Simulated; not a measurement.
# Sb6Cs2LiNd, PBE: a self-consistent calculation at fixed positions

Program: an electronic-structure code (development build), plane waves with its own PAW datasets. The cell is a known structure type with other elements put in, at an estimated volume. It was generated, and needn't be a real material.

## Input

Lengths are in Å, energies in eV and positions fractional. Keys for the starting density, mixing and convergence are left out.

```yaml
crystal:
  lattice:
    - [0.0, 5.42977932, 5.42977932]
    - [5.42977932, 0.0, 5.42977932]
    - [5.42977932, 5.42977932, 0.0]
  atoms:
    - { symbol: Sb, position: [0.75, 0.25, 0.25] }
    - { symbol: Sb, position: [0.25, 0.75, 0.25] }
    - { symbol: Sb, position: [0.25, 0.75, 0.75] }
    - { symbol: Sb, position: [0.75, 0.25, 0.75] }
    - { symbol: Sb, position: [0.25, 0.25, 0.75] }
    - { symbol: Sb, position: [0.75, 0.75, 0.25] }
    - { symbol: Cs, position: [0.25, 0.25, 0.25] }
    - { symbol: Cs, position: [0.75, 0.75, 0.75] }
    - { symbol: Li, position: [0.5, 0.5, 0.5] }
    - { symbol: Nd, position: [0.0, 0.0, 0.0] }
kpoints:
  mp_grid: { grid: [3, 3, 3], shift: [0.0, 0.0, 0.0] }
magnetization:
  spin_polarized: true
scf:
  occupations: { method: fermi_dirac }
hamiltonian:
  pseudopotentials: { kind: paw }
  xc: pbe
basis:
  ecutwfc: 420
```

## Result

- Free energy: -57782.9514 eV per cell, -5778.2951 eV per atom (its zero depends on the PAW datasets)
- Energy extrapolated to zero smearing: -57782.7793 eV per cell
- Valence electrons: 125
- k-points at the start of the run: 4
- Spin: collinear
- Total spin moment of the cell: about 3.5 μB

Electrons near each atom are the smooth valence density's integral over a sphere (radii in Å: Sb 1.40, Cs 1.40, Li 1.40, Nd 1.40). The spheres may overlap, only waves up to 11 Å⁻¹ are summed, and the values aren't ionic charges. The spin moments are the program's own, from other spheres that don't overlap.

| Atom | Electrons | Spin moment, μB |
|---|---|---|
| Sb 1 | 13.06 | 0.03 |
| Sb 2 | 13.06 | 0.03 |
| Sb 3 | 13.06 | 0.03 |
| Sb 4 | 13.06 | 0.03 |
| Sb 5 | 13.06 | 0.03 |
| Sb 6 | 13.06 | 0.03 |
| Cs 7 | 6.71 | -0.01 |
| Cs 8 | 6.71 | -0.01 |
| Li 9 | 3.01 | 0.00 |
| Nd 10 | 12.19 | 2.95 |

Long-wave Fourier components of the smooth valence density, as its integral over the cell times exp(-iG·r), in electrons:

| h k l | d, Å | Re | Im |
|---|---|---|---|
| 0 0 1 | 6.270 | 8.98 | 0.00 |
| 0 1 0 | 6.270 | 8.98 | 0.00 |
| 1 0 0 | 6.270 | 8.98 | 0.00 |
| 1 1 1 | 6.270 | 8.98 | 0.00 |
| 0 1 1 | 5.430 | 25.8 | 0.00 |
| 1 0 1 | 5.430 | 25.8 | 0.00 |
| 1 1 0 | 5.430 | 25.8 | 0.00 |
| 0 1 -1 | 3.839 | -1.48 | 0.00 |
| 1 0 -1 | 3.839 | -1.48 | 0.00 |
| 1 1 2 | 3.839 | -1.48 | 0.00 |
| 1 2 1 | 3.839 | -1.48 | 0.00 |
| 1 -1 0 | 3.839 | -1.48 | 0.00 |
| 2 1 1 | 3.839 | -1.48 | 0.00 |
| 0 1 2 | 3.274 | 5.28 | 0.00 |

This state isn't known to be the ground state. An open f shell has many self-consistent states, and a run often ends in a higher one.
